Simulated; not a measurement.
# Bi4La2Au2, a composed functional: a self-consistent calculation at fixed positions

Program: an electronic-structure code (development build), plane waves with its own PAW datasets. The cell is disordered. It was generated, and needn't be a real material.

## Input

Lengths are in Å, energies in eV and positions fractional. Keys for the starting density, mixing and convergence are left out.

```yaml
crystal:
  lattice:
    - [6.115446, 1.639956, 0.731803]
    - [-1.440344, 4.83048, -0.485745]
    - [-0.820374, 0.138763, 7.37021]
  atoms:
    - { symbol: Bi, position: [0.972716, 0.822187, 0.401369] }
    - { symbol: Bi, position: [0.525966, 0.022425, 0.975676] }
    - { symbol: La, position: [0.775924, 0.451448, 0.721137] }
    - { symbol: La, position: [0.196636, 0.507384, 0.055632] }
    - { symbol: Bi, position: [0.593706, 0.122679, 0.358291] }
    - { symbol: Bi, position: [0.226147, 0.235857, 0.581336] }
    - { symbol: Au, position: [0.691235, 0.574313, 0.14535] }
    - { symbol: Au, position: [0.349097, 0.746203, 0.6732] }
kpoints:
  mp_grid: { grid: [3, 4, 3], shift: [0.5, 0.0, 0.0] }
magnetization:
  spin_polarized: false
scf:
  occupations: { method: fermi_dirac }
  lower_state_search: "off"
hamiltonian:
  pseudopotentials: { kind: paw }
  xc: { exchange: rpbe, correlation: pbe }
basis:
  ecutwfc: 420
```

## Result

- Free energy: -88495.5124 eV per cell, -11061.9391 eV per atom (its zero depends on the PAW datasets)
- Energy extrapolated to zero smearing: -88495.4231 eV per cell
- Valence electrons: 120
- k-points at the start of the run: 19
- Spin: not polarised

Electrons near each atom are the smooth valence density's integral over a sphere (radii in Å: Bi 1.40, La 1.40, Au 1.40). The spheres may overlap, only waves up to 11 Å⁻¹ are summed, and the values aren't ionic charges.

| Atom | Electrons |
|---|---|
| Bi 1 | 13.00 |
| Bi 2 | 12.99 |
| La 3 | 8.24 |
| La 4 | 8.20 |
| Bi 5 | 12.96 |
| Bi 6 | 13.02 |
| Au 7 | 17.91 |
| Au 8 | 17.95 |

Long-wave Fourier components of the smooth valence density, as its integral over the cell times exp(-iG·r), in electrons:

| h k l | d, Å | Re | Im |
|---|---|---|---|
| 0 0 1 | 7.409 | -8.20 | -2.07 |
| 1 0 0 | 6.369 | -20.6 | 1.16 |
| 0 1 0 | 5.055 | -2.85 | 10.3 |
| 1 0 1 | 4.856 | 11.8 | 10.0 |
| 1 0 -1 | 4.803 | -38.0 | 16.7 |
| 0 1 -1 | 4.267 | -11.1 | 2.63 |
| 0 1 1 | 4.090 | -12.0 | 2.27 |
| 1 -1 0 | 4.035 | -9.80 | -10.2 |
| 1 1 0 | 3.888 | -8.98 | -2.27 |
| 0 0 2 | 3.704 | 3.22 | -16.7 |
| 1 -1 1 | 3.610 | -20.8 | -8.88 |
| 1 1 -1 | 3.484 | -24.4 | -13.5 |
| 1 -1 -1 | 3.481 | 7.89 | 14.4 |
| 1 1 1 | 3.403 | 6.11 | -1.27 |

This state isn't known to be the ground state.
